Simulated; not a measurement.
# Pt3Mn, a composed functional: a self-consistent calculation at fixed positions

Program: an electronic-structure code (development build), plane waves with its own PAW datasets. The cell is a known structure type with other elements put in, then strained and with its atoms displaced. It was generated, and needn't be a real material.

## Input

Lengths are in Å, energies in eV and positions fractional. Keys for the starting density, mixing and convergence are left out.

```yaml
crystal:
  lattice:
    - [3.792063, -0.0001, -0.001093]
    - [-0.0001, 3.7893, -0.002107]
    - [-0.001093, -0.002107, 3.791347]
  atoms:
    - { symbol: Pt, position: [0.000385, 0.498328, 0.489135] }
    - { symbol: Pt, position: [0.498892, 0.001635, 0.493189] }
    - { symbol: Pt, position: [0.497166, 0.488489, 0.989755] }
    - { symbol: Mn, position: [0.001285, 0.001592, 0.012918] }
kpoints:
  mp_grid: { grid: [5, 5, 5], shift: [0.0, 0.0, 0.5] }
magnetization:
  spin_polarized: false
scf:
  occupations: { method: fermi_dirac }
  lower_state_search: "off"
hamiltonian:
  pseudopotentials: { kind: paw }
  xc: { exchange: r2scan, correlation: pbe }
basis:
  ecutwfc: 500
```

## Result

- Free energy: -41507.6003 eV per cell, -10376.9001 eV per atom (its zero depends on the PAW datasets)
- Energy extrapolated to zero smearing: -41507.4825 eV per cell
- Valence electrons: 69
- k-points at the start of the run: 63
- Spin: not polarised

Electrons near each atom are the smooth valence density's integral over a sphere (radii in Å: Pt 1.40, Mn 1.40). The spheres may overlap, only waves up to 11 Å⁻¹ are summed, and the values aren't ionic charges.

| Atom | Electrons |
|---|---|
| Pt 1 | 17.34 |
| Pt 2 | 17.34 |
| Pt 3 | 17.34 |
| Mn 4 | 14.77 |

Long-wave Fourier components of the smooth valence density, as its integral over the cell times exp(-iG·r), in electrons:

| h k l | d, Å | Re | Im |
|---|---|---|---|
| 1 0 0 | 3.792 | -1.20 | -0.45 |
| 0 0 1 | 3.791 | -1.23 | -1.57 |
| 0 1 0 | 3.789 | -1.17 | -1.33 |
| 1 0 -1 | 2.682 | -0.06 | 1.50 |
| 0 1 -1 | 2.682 | -0.09 | 0.57 |
| 1 -1 0 | 2.680 | -0.07 | -0.55 |
| 1 0 1 | 2.680 | -0.06 | -1.82 |
| 1 1 0 | 2.680 | -0.10 | 0.65 |
| 0 1 1 | 2.679 | -0.03 | -1.76 |
| 1 1 -1 | 2.190 | 30.3 | -0.08 |
| 1 -1 1 | 2.189 | 30.3 | 0.28 |
| 1 -1 -1 | 2.188 | 30.2 | -0.99 |
| 1 1 1 | 2.187 | 30.1 | 1.18 |
| 2 0 0 | 1.896 | 24.4 | 0.14 |

This state isn't known to be the ground state.
